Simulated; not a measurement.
# PtZn, PBE: a self-consistent calculation at fixed positions

Program: an electronic-structure code (development build), plane waves with its own PAW datasets. The cell is a known structure type with other elements put in, at an estimated volume. It was generated, and needn't be a real material.

## Input

Lengths are in Å, energies in eV and positions fractional. Keys for the starting density, mixing and convergence are left out.

```yaml
crystal:
  lattice:
    - [3.063101, 0.0, 0.0]
    - [0.0, 3.063101, 0.0]
    - [0.0, 0.0, 3.063101]
  atoms:
    - { symbol: Pt, position: [0.0, 0.0, 0.0] }
    - { symbol: Zn, position: [0.5, 0.5, 0.5] }
kpoints:
  mp_grid: { grid: [6, 6, 6], shift: [0.0, 0.0, 0.0] }
magnetization:
  spin_polarized: false
scf:
  occupations: { method: fermi_dirac }
  lower_state_search: "off"
hamiltonian:
  pseudopotentials: { kind: paw }
  xc: pbe
basis:
  ecutwfc: 420
```

## Result

- Free energy: -15843.0489 eV per cell, -7921.5245 eV per atom (its zero depends on the PAW datasets)
- Energy extrapolated to zero smearing: -15843.0298 eV per cell
- Valence electrons: 30
- k-points at the start of the run: 20
- Spin: not polarised

Electrons near each atom are the smooth valence density's integral over a sphere (radii in Å: Pt 1.40, Zn 1.40). The spheres may overlap, only waves up to 11 Å⁻¹ are summed, and the values aren't ionic charges.

| Atom | Electrons |
|---|---|
| Pt 1 | 17.09 |
| Zn 2 | 11.51 |

Long-wave Fourier components of the smooth valence density, as the integral over the cell of the density times exp(-iG·r), in electrons:

| h k l | d, Å | Re | Im |
|---|---|---|---|
| 0 0 1 | 3.063 | 2.55 | 0.00 |
| 0 1 0 | 3.063 | 2.55 | 0.00 |
| 1 0 0 | 3.063 | 2.55 | 0.00 |
| 0 1 1 | 2.166 | 14.0 | 0.00 |
| 0 1 -1 | 2.166 | 14.0 | 0.00 |
| 1 0 1 | 2.166 | 14.0 | 0.00 |
| 1 0 -1 | 2.166 | 14.0 | 0.00 |
| 1 1 0 | 2.166 | 14.0 | 0.00 |
| 1 -1 0 | 2.166 | 14.0 | 0.00 |
| 1 1 1 | 1.768 | -0.71 | 0.00 |
| 1 1 -1 | 1.768 | -0.71 | 0.00 |
| 1 -1 1 | 1.768 | -0.71 | 0.00 |
| 1 -1 -1 | 1.768 | -0.71 | 0.00 |
| 0 0 2 | 1.532 | 8.51 | 0.00 |

This state isn't known to be the ground state.
